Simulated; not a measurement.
# Sr2Au4, PBE: a self-consistent calculation at fixed positions

Program: an electronic-structure code (development build), plane waves with its own PAW datasets. The cell is a known structure type with other elements put in, then strained and with its atoms displaced. It was generated, and needn't be a real material.

## Input

Lengths are in Å, energies in eV and positions fractional. Keys for the starting density, mixing and convergence are left out.

```yaml
crystal:
  lattice:
    - [2.385954, 3.988636, -0.038402]
    - [-2.295458, 3.936388, 0.012808]
    - [-0.09267, -0.02674, 8.426193]
  atoms:
    - { symbol: Sr, position: [0.31415, 0.352855, 0.268893] }
    - { symbol: Sr, position: [0.644186, 0.668539, 0.738938] }
    - { symbol: Au, position: [0.01585, 0.017366, 0.017134] }
    - { symbol: Au, position: [0.004343, 0.005632, 0.50668] }
    - { symbol: Au, position: [0.301342, 0.357038, 0.749355] }
    - { symbol: Au, position: [0.610989, 0.696243, 0.250101] }
kpoints:
  mp_grid: { grid: [5, 5, 2], shift: [0.0, 0.5, 0.0] }
magnetization:
  spin_polarized: false
scf:
  occupations: { method: fermi_dirac }
  lower_state_search: "off"
hamiltonian:
  pseudopotentials: { kind: paw }
  xc: pbe
basis:
  ecutwfc: 420
```

## Result

- Free energy: -59686.4224 eV per cell, -9947.7371 eV per atom (its zero depends on the PAW datasets)
- Energy extrapolated to zero smearing: -59686.4073 eV per cell
- Valence electrons: 96
- k-points at the start of the run: 26
- Spin: not polarised

Electrons near each atom are the smooth valence density's integral over a sphere (radii in Å: Sr 1.40, Au 1.40). The spheres may overlap, only waves up to 11 Å⁻¹ are summed, and the values aren't ionic charges.

| Atom | Electrons |
|---|---|
| Sr 1 | 8.29 |
| Sr 2 | 8.26 |
| Au 3 | 17.71 |
| Au 4 | 17.76 |
| Au 5 | 17.95 |
| Au 6 | 17.96 |

Long-wave Fourier components of the smooth valence density, as the integral over the cell of the density times exp(-iG·r), in electrons:

| h k l | d, Å | Re | Im |
|---|---|---|---|
| 0 0 1 | 8.425 | -1.82 | -1.13 |
| 0 0 2 | 4.212 | -12.9 | -3.87 |
| 1 0 0 | 4.070 | 6.95 | -7.14 |
| 0 1 0 | 3.990 | 8.24 | 0.69 |
| 1 1 0 | 3.962 | 10.1 | -5.60 |
| 1 0 -1 | 3.697 | -11.6 | -4.61 |
| 1 0 1 | 3.633 | 12.3 | 3.31 |
| 0 1 1 | 3.628 | 14.4 | -5.01 |
| 1 1 -1 | 3.593 | 14.5 | 0.64 |
| 0 1 -1 | 3.585 | -13.4 | 3.42 |
| 1 1 1 | 3.577 | -14.1 | -4.98 |
| 1 0 -2 | 2.960 | 38.9 | 6.13 |
| 0 1 2 | 2.920 | 39.3 | -7.56 |
| 1 0 2 | 2.895 | 40.2 | -0.81 |

This state isn't known to be the ground state.
